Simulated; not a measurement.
# NCH5, B3LYP5: a self-consistent calculation at fixed positions

Program: an electronic-structure code (development build), plane waves with its own PAW datasets. The system is an isolated atom, molecule or cluster in a periodic box.

## Input

Lengths are in Å, energies in eV and positions fractional. Keys for the starting density, mixing and convergence are left out.

```yaml
crystal:
  lattice:
    - [11.513615, 0.0, 0.0]
    - [0.0, 11.980919, 0.0]
    - [0.0, 0.0, 11.146756]
  atoms:
    - { symbol: "N", position: [0.565230664, 0.449576047, 0.466055348] }
    - { symbol: C, position: [0.497506163, 0.543708253, 0.499395328] }
    - { symbol: H, position: [0.591489211, 0.408066138, 0.540869871] }
    - { symbol: H, position: [0.506260539, 0.39257722, 0.421955575] }
    - { symbol: H, position: [0.526946161, 0.60742278, 0.431936218] }
    - { symbol: H, position: [0.518678469, 0.573999436, 0.578044425] }
    - { symbol: H, position: [0.408510789, 0.534958673, 0.491375482] }
kpoints:
  mp_grid: { grid: [1, 1, 1], shift: [0, 0, 0] }
magnetization:
  spin_polarized: false
scf:
  occupations: { method: fermi_dirac }
hamiltonian:
  pseudopotentials: { kind: paw }
  xc: b3lyp5
basis:
  ecutwfc: 420
```

## Result

- Free energy: -716.7619 eV per cell, -102.3946 eV per atom (its zero depends on the PAW datasets)
- Valence electrons: 14
- k-points at the start of the run: 1
- Spin: not polarised

Electrons near each atom are the smooth valence density's integral over a sphere (radii in Å: N 1.02, C 1.06, H 0.66). The spheres may overlap, only waves up to 11 Å⁻¹ are summed, and the values aren't ionic charges.

| Atom | Electrons |
|---|---|
| N 1 | 5.47 |
| C 2 | 4.95 |
| H 3 | 0.98 |
| H 4 | 0.87 |
| H 5 | 0.86 |
| H 6 | 1.04 |
| H 7 | 0.96 |

Long-wave Fourier components of the smooth valence density, as its integral over the cell times exp(-iG·r), in electrons:

| h k l | d, Å | Re | Im |
|---|---|---|---|
| 0 1 0 | 11.981 | -12.5 | -0.31 |
| 1 0 0 | 11.514 | -12.8 | 2.29 |
| 0 0 1 | 11.147 | -13.1 | -1.34 |
| 1 1 0 | 8.302 | 12.3 | -1.88 |
| 1 -1 0 | 8.302 | 10.5 | -2.16 |
| 0 1 1 | 8.161 | 11.3 | 1.45 |
| 0 1 -1 | 8.161 | 12.1 | -0.87 |
| 1 0 1 | 8.008 | 12.3 | -0.91 |
| 1 0 -1 | 8.008 | 11.6 | -3.33 |
| 1 1 1 | 6.658 | -11.5 | 0.60 |
| 1 1 -1 | 6.658 | -11.6 | 2.87 |
| 1 -1 1 | 6.658 | -10.6 | 1.06 |
| 1 -1 -1 | 6.658 | -9.13 | 2.94 |
| 0 2 0 | 5.990 | 8.81 | 0.52 |

This state isn't known to be the ground state.
